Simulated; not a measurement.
# NiCdO3, ωPBEh: a self-consistent calculation at fixed positions

Program: an electronic-structure code (development build), plane waves with its own PAW datasets. The cell is a known structure type with other elements put in, at an estimated volume. It was generated, and needn't be a real material.

## Input

Lengths are in Å, energies in eV and positions fractional. Keys for the starting density, mixing and convergence are left out.

```yaml
crystal:
  lattice:
    - [3.77518773, 0.0, 0.0]
    - [0.0, 3.77518773, 0.0]
    - [0.0, 0.0, 3.77518773]
  atoms:
    - { symbol: Ni, position: [0.0, 0.0, 0.0], spin: 2.0 }
    - { symbol: Cd, position: [0.5, 0.5, 0.5], spin: 0.0 }
    - { symbol: O, position: [0.0, 0.5, 0.5], spin: 0.0 }
    - { symbol: O, position: [0.5, 0.0, 0.5], spin: 0.0 }
    - { symbol: O, position: [0.5, 0.5, 0.0], spin: 0.0 }
kpoints:
  mp_grid: { grid: [3, 3, 3], shift: [0, 0, 0] }
magnetization:
  spin_polarized: true
scf:
  occupations: { method: fermi_dirac }
hamiltonian:
  pseudopotentials: { kind: paw }
  xc: wpbeh
basis:
  ecutwfc: 420
```

## Result

The hybrid ran on the mesh above. Its free energy and density were then corrected to a 5×5×5 mesh, by adding the change that a PBE run showed between the two meshes.

- Free energy: -15784.7029 eV per cell, -3156.9406 eV per atom (its zero depends on the PAW datasets)
- Valence electrons: 56
- Spin: collinear
- Total spin moment of the cell: about 2.2 μB

Electrons near each atom are the smooth valence density's integral over a sphere (radii in Å: Ni 1.38, Cd 1.40, O 0.95). The spheres may overlap, only waves up to 11 Å⁻¹ are summed, and the values aren't ionic charges. The spin moments are the program's own, from other spheres that don't overlap.

| Atom | Electrons | Spin moment, μB |
|---|---|---|
| Ni 1 | 16.41 | 1.80 |
| Cd 2 | 20.61 | 0.00 |
| O 3 | 5.76 | 0.06 |
| O 4 | 5.76 | 0.03 |
| O 5 | 5.76 | 0.03 |

Long-wave Fourier components of the smooth valence density, as its integral over the cell times exp(-iG·r), in electrons:

| h k l | d, Å | Re | Im |
|---|---|---|---|
| 0 0 1 | 3.775 | -5.61 | 0.00 |
| 0 1 0 | 3.775 | -5.61 | 0.00 |
| 1 0 0 | 3.775 | -5.61 | 0.00 |
| 0 1 1 | 2.670 | 20.7 | 0.00 |
| 0 1 -1 | 2.670 | 20.6 | 0.00 |
| 1 0 1 | 2.670 | 20.7 | 0.00 |
| 1 0 -1 | 2.670 | 20.7 | 0.00 |
| 1 1 0 | 2.670 | 20.7 | 0.00 |
| 1 -1 0 | 2.670 | 20.7 | 0.00 |
| 1 1 1 | 2.180 | 11.1 | 0.00 |
| 1 1 -1 | 2.180 | 11.1 | 0.00 |
| 1 -1 1 | 2.180 | 11.1 | 0.00 |
| 1 -1 -1 | 2.180 | 11.1 | 0.00 |
| 0 0 2 | 1.888 | 27.0 | 0.00 |

This state isn't known to be the ground state.
